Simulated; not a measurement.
# K4Mg2Sn2, a composed functional: a self-consistent calculation at fixed positions

Program: an electronic-structure code (development build), plane waves with its own PAW datasets. The cell is a known structure type with other elements put in, then strained and with its atoms displaced. It was generated, and needn't be a real material.

## Input

Lengths are in Å, energies in eV and positions fractional. Keys for the starting density, mixing and convergence are left out.

```yaml
crystal:
  lattice:
    - [5.796809, 0.029336, -0.179452]
    - [-2.872999, 4.826338, -0.016555]
    - [-0.358825, -0.24539, 11.481608]
  atoms:
    - { symbol: K, position: [0.3112, 0.55071, 0.55532] }
    - { symbol: K, position: [0.695951, 0.313805, 0.078149] }
    - { symbol: K, position: [0.301269, 0.690543, 0.918406] }
    - { symbol: K, position: [0.612418, 0.27339, 0.391951] }
    - { symbol: Mg, position: [0.970898, 0.993607, 0.287391] }
    - { symbol: Mg, position: [0.964667, 0.013686, 0.73173] }
    - { symbol: Sn, position: [0.440273, 0.719425, 0.209208] }
    - { symbol: Sn, position: [0.617148, 0.295852, 0.767761] }
kpoints:
  mp_grid: { grid: [4, 4, 2], shift: [0.5, 0.0, 0.0] }
magnetization:
  spin_polarized: false
scf:
  occupations: { method: fermi_dirac }
  lower_state_search: "off"
hamiltonian:
  pseudopotentials: { kind: paw }
  xc: { exchange: r2scan, correlation: pbe }
basis:
  ecutwfc: 500
```

## Result

- Free energy: -22099.5271 eV per cell, -2762.4409 eV per atom (its zero depends on the PAW datasets)
- Energy extrapolated to zero smearing: -22099.4977 eV per cell
- Valence electrons: 84
- k-points at the start of the run: 16
- Spin: not polarised

Electrons near each atom are the smooth valence density's integral over a sphere (radii in Å: K 1.40, Mg 1.40, Sn 1.40). The spheres may overlap, only waves up to 11 Å⁻¹ are summed, and the values aren't ionic charges.

| Atom | Electrons |
|---|---|
| K 1 | 7.83 |
| K 2 | 7.85 |
| K 3 | 7.85 |
| K 4 | 7.85 |
| Mg 5 | 8.74 |
| Mg 6 | 8.64 |
| Sn 7 | 12.21 |
| Sn 8 | 12.12 |

Long-wave Fourier components of the smooth valence density, as its integral over the cell times exp(-iG·r), in electrons:

| h k l | d, Å | Re | Im |
|---|---|---|---|
| 0 0 1 | 11.457 | 1.89 | -1.70 |
| 0 0 2 | 5.729 | -23.6 | 1.35 |
| 1 0 0 | 4.985 | -15.0 | 4.95 |
| 1 -1 0 | 4.949 | -4.21 | 5.46 |
| 0 1 0 | 4.838 | -1.27 | -4.64 |
| 1 0 -1 | 4.703 | -3.11 | -2.58 |
| 1 -1 -1 | 4.595 | -19.2 | -0.25 |
| 0 1 -1 | 4.527 | -12.5 | 7.08 |
| 1 -1 1 | 4.493 | -1.34 | -1.78 |
| 1 0 1 | 4.450 | -4.46 | 5.90 |
| 0 1 1 | 4.390 | 9.39 | 2.21 |
| 1 0 -2 | 3.909 | -2.60 | -11.2 |
| 0 0 3 | 3.819 | -1.85 | -3.64 |
| 1 -1 -2 | 3.804 | -22.3 | 2.13 |

This state isn't known to be the ground state.
